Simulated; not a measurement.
# ZnWO6Sr2H, r2SCAN: a self-consistent calculation at fixed positions

Program: an electronic-structure code (development build), plane waves with its own PAW datasets. The cell is a crystal's, with a point defect. It was generated, and needn't be a real material.

## Input

Lengths are in Å, energies in eV and positions fractional. Keys for the starting density, mixing and convergence are left out.

```yaml
crystal:
  lattice:
    - [-0.000347, 4.006979, 4.057441]
    - [3.985987, 0.030354, 4.02674]
    - [4.009401, 3.999691, 0.006941]
  atoms:
    - { symbol: Zn, position: [0.499111, 0.491191, 0.493313] }
    - { symbol: W, position: [0.999366, 0.997514, 0.993986] }
    - { symbol: O, position: [0.72928, 0.263608, 0.278128] }
    - { symbol: O, position: [0.277358, 0.723304, 0.279396] }
    - { symbol: O, position: [0.282466, 0.718669, 0.724008] }
    - { symbol: O, position: [0.728184, 0.283073, 0.72379] }
    - { symbol: O, position: [0.27087, 0.289073, 0.719729] }
    - { symbol: O, position: [0.719231, 0.725036, 0.276951] }
    - { symbol: Sr, position: [0.246808, 0.246549, 0.245869] }
    - { symbol: Sr, position: [0.749188, 0.742288, 0.75589] }
    - { symbol: H, position: [0.193312, 0.776611, 0.452722] }
kpoints:
  mp_grid: { grid: [4, 4, 4], shift: [0.5, 0.0, 0.0] }
magnetization:
  spin_polarized: false
scf:
  occupations: { method: fermi_dirac, width: 0.1231 }
  lower_state_search: "off"
hamiltonian:
  pseudopotentials: { kind: paw }
  xc: r2scan
total_charge: 1
basis:
  ecutwfc: 500
```

## Result

- Free energy: -24273.0640 eV per cell, -2206.6422 eV per atom (its zero depends on the PAW datasets)
- Energy extrapolated to zero smearing: -24273.0212 eV per cell
- Valence electrons: 82
- k-points at the start of the run: 32
- Spin: not polarised

Electrons near each atom are the smooth valence density's integral over a sphere (radii in Å: Zn 1.40, W 1.40, O 0.95, Sr 1.40, H 0.66). The spheres may overlap, only waves up to 11 Å⁻¹ are summed, and the values aren't ionic charges.

| Atom | Electrons |
|---|---|
| Zn 1 | 14.41 |
| W 2 | 11.79 |
| O 3 | 5.67 |
| O 4 | 5.96 |
| O 5 | 5.67 |
| O 6 | 5.63 |
| O 7 | 5.68 |
| O 8 | 5.63 |
| Sr 9 | 7.95 |
| Sr 10 | 7.96 |
| H 11 | 1.08 |

Long-wave Fourier components of the smooth valence density, as its integral over the cell times exp(-iG·r), in electrons:

| h k l | d, Å | Re | Im |
|---|---|---|---|
| 1 0 0 | 4.643 | -4.76 | -0.54 |
| 1 1 1 | 4.642 | -5.91 | -0.69 |
| 0 0 1 | 4.632 | -5.82 | -0.19 |
| 0 1 0 | 4.596 | -5.67 | 0.21 |
| 1 1 0 | 4.038 | 17.9 | 0.23 |
| 0 1 1 | 3.998 | 17.2 | -0.77 |
| 1 0 1 | 3.988 | 17.0 | 1.55 |
| 2 1 1 | 2.851 | 15.3 | 2.25 |
| 1 0 -1 | 2.850 | 15.7 | 0.18 |
| 1 2 1 | 2.833 | 15.6 | 1.19 |
| 1 1 2 | 2.832 | 15.7 | 3.04 |
| 0 1 -1 | 2.824 | 15.5 | 0.89 |
| 1 -1 0 | 2.815 | 15.0 | 0.53 |
| 2 1 0 | 2.439 | -0.32 | -0.60 |

This state isn't known to be the ground state.
